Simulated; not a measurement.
# Tl2Au2P2Se6, PBE: a self-consistent calculation at fixed positions

Program: an electronic-structure code (development build), plane waves with its own PAW datasets. The cell is disordered. It was generated, and needn't be a real material.

## Input

Lengths are in Å, energies in eV and positions fractional. Keys for the starting density, mixing and convergence are left out.

```yaml
crystal:
  lattice:
    - [7.573309, 0.013988, 1.339982]
    - [-0.121844, 6.878524, -1.04563]
    - [-0.238958, -0.753736, 6.822581]
  atoms:
    - { symbol: Tl, position: [0.90895, 0.911842, 0.212071] }
    - { symbol: Tl, position: [0.281551, 0.88243, 0.864801] }
    - { symbol: Au, position: [0.727945, 0.950752, 0.81334] }
    - { symbol: Au, position: [0.599344, 0.662278, 0.433244] }
    - { symbol: P, position: [0.051436, 0.183638, 0.746371] }
    - { symbol: P, position: [0.9593, 0.593295, 0.794078] }
    - { symbol: Se, position: [0.740298, 0.281636, 0.56707] }
    - { symbol: Se, position: [0.5513, 0.596399, 0.975207] }
    - { symbol: Se, position: [0.515107, 0.062112, 0.244655] }
    - { symbol: Se, position: [0.232596, 0.794275, 0.390681] }
    - { symbol: Se, position: [0.815704, 0.349258, 0.1113] }
    - { symbol: Se, position: [0.35314, 0.373807, 0.606514] }
kpoints:
  mp_grid: { grid: [3, 3, 3], shift: [0.5, 0.5, 0.5] }
magnetization:
  spin_polarized: false
scf:
  occupations: { method: fermi_dirac }
  lower_state_search: "off"
hamiltonian:
  pseudopotentials: { kind: paw }
  xc: pbe
basis:
  ecutwfc: 420
```

## Result

- Free energy: -83506.0483 eV per cell, -6958.8374 eV per atom (its zero depends on the PAW datasets)
- Energy extrapolated to zero smearing: -83505.8957 eV per cell
- Valence electrons: 170
- k-points at the start of the run: 14
- Spin: not polarised

Electrons near each atom are the smooth valence density's integral over a sphere (radii in Å: Tl 1.40, Au 1.40, P 1.39, Se 1.40). The spheres may overlap, only waves up to 11 Å⁻¹ are summed, and the values aren't ionic charges.

| Atom | Electrons |
|---|---|
| Tl 1 | 11.15 |
| Tl 2 | 11.15 |
| Au 3 | 17.58 |
| Au 4 | 17.57 |
| P 5 | 3.87 |
| P 6 | 3.84 |
| Se 7 | 14.59 |
| Se 8 | 14.58 |
| Se 9 | 14.61 |
| Se 10 | 14.64 |
| Se 11 | 14.62 |
| Se 12 | 14.61 |

Long-wave Fourier components of the smooth valence density, as its integral over the cell times exp(-iG·r), in electrons:

| h k l | d, Å | Re | Im |
|---|---|---|---|
| 1 0 0 | 7.617 | -32.4 | 30.1 |
| 0 1 0 | 6.724 | 7.19 | 12.0 |
| 0 0 1 | 6.579 | -8.01 | -1.86 |
| 0 1 -1 | 5.444 | 1.15 | 10.2 |
| 1 0 1 | 5.341 | 13.2 | 15.0 |
| 1 -1 0 | 5.057 | -6.37 | 5.97 |
| 1 1 0 | 5.025 | 26.6 | -10.3 |
| 1 -1 1 | 4.691 | -18.5 | 18.6 |
| 1 0 -1 | 4.681 | 5.81 | 11.6 |
| 1 1 -1 | 4.207 | 4.50 | -5.79 |
| 0 1 1 | 4.199 | 16.9 | -1.02 |
| 1 1 1 | 3.810 | -16.0 | -12.5 |
| 2 0 0 | 3.808 | -23.2 | 0.78 |
| 1 -1 -1 | 3.558 | 13.0 | -11.7 |

This state isn't known to be the ground state.
